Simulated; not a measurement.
# O8W2Ta2, PBE: a self-consistent calculation at fixed positions

Program: an electronic-structure code (development build), plane waves with its own PAW datasets. The cell is a known structure type with other elements put in, at an estimated volume. It was generated, and needn't be a real material.

## Input

Lengths are in Å, energies in eV and positions fractional. Keys for the starting density, mixing and convergence are left out.

```yaml
crystal:
  lattice:
    - [4.977726, 0.0, 0.0]
    - [0.0, 5.933893, 0.0]
    - [-0.106039, 0.0, 5.148238]
  atoms:
    - { symbol: O, position: [0.2524, 0.3707, 0.3918] }
    - { symbol: O, position: [0.7476, 0.3707, 0.1082] }
    - { symbol: O, position: [0.7476, 0.6293, 0.6082] }
    - { symbol: O, position: [0.2524, 0.6293, 0.8918] }
    - { symbol: O, position: [0.2132, 0.1026, 0.9394] }
    - { symbol: O, position: [0.7868, 0.1026, 0.5606] }
    - { symbol: O, position: [0.7868, 0.8974, 0.0606] }
    - { symbol: O, position: [0.2132, 0.8974, 0.4394] }
    - { symbol: W, position: [0.0, 0.1853, 0.25] }
    - { symbol: W, position: [0.0, 0.8147, 0.75] }
    - { symbol: Ta, position: [0.5, 0.6866, 0.25] }
    - { symbol: Ta, position: [0.5, 0.3134, 0.75] }
kpoints:
  mp_grid: { grid: [4, 3, 4], shift: [0.0, 0.0, 0.0] }
magnetization:
  spin_polarized: false
scf:
  occupations: { method: fermi_dirac }
  lower_state_search: "off"
hamiltonian:
  pseudopotentials: { kind: paw }
  xc: pbe
basis:
  ecutwfc: 420
```

## Result

- Free energy: -45175.0214 eV per cell, -3764.5851 eV per atom (its zero depends on the PAW datasets)
- Energy extrapolated to zero smearing: -45174.8549 eV per cell
- Valence electrons: 102
- k-points at the start of the run: 20
- Spin: not polarised

Electrons near each atom are the smooth valence density's integral over a sphere (radii in Å: O 0.95, W 1.40, Ta 1.40). The spheres may overlap, only waves up to 11 Å⁻¹ are summed, and the values aren't ionic charges.

| Atom | Electrons |
|---|---|
| O 1 | 5.78 |
| O 2 | 5.78 |
| O 3 | 5.78 |
| O 4 | 5.78 |
| O 5 | 5.73 |
| O 6 | 5.73 |
| O 7 | 5.73 |
| O 8 | 5.73 |
| W 9 | 13.32 |
| W 10 | 13.32 |
| Ta 11 | 10.99 |
| Ta 12 | 10.99 |

Long-wave Fourier components of the smooth valence density, as its integral over the cell times exp(-iG·r), in electrons:

| h k l | d, Å | Re | Im |
|---|---|---|---|
| 0 1 0 | 5.934 | 3.43 | 0.00 |
| 1 0 0 | 4.977 | 6.48 | 0.00 |
| 0 1 1 | 3.889 | -6.20 | 0.00 |
| 0 1 -1 | 3.889 | 6.20 | 0.00 |
| 1 1 0 | 3.813 | 17.3 | 0.00 |
| 1 -1 0 | 3.813 | 17.3 | 0.00 |
| 1 1 -1 | 3.088 | 25.2 | 0.00 |
| 1 -1 -1 | 3.088 | -25.2 | 0.00 |
| 1 1 1 | 3.041 | -24.1 | 0.00 |
| 1 -1 1 | 3.041 | 24.1 | 0.00 |
| 0 2 0 | 2.967 | -14.9 | 0.00 |
| 0 0 2 | 2.574 | -7.78 | 0.00 |
| 0 2 1 | 2.571 | -0.66 | 0.00 |
| 0 2 -1 | 2.571 | 0.66 | 0.00 |

This state isn't known to be the ground state.
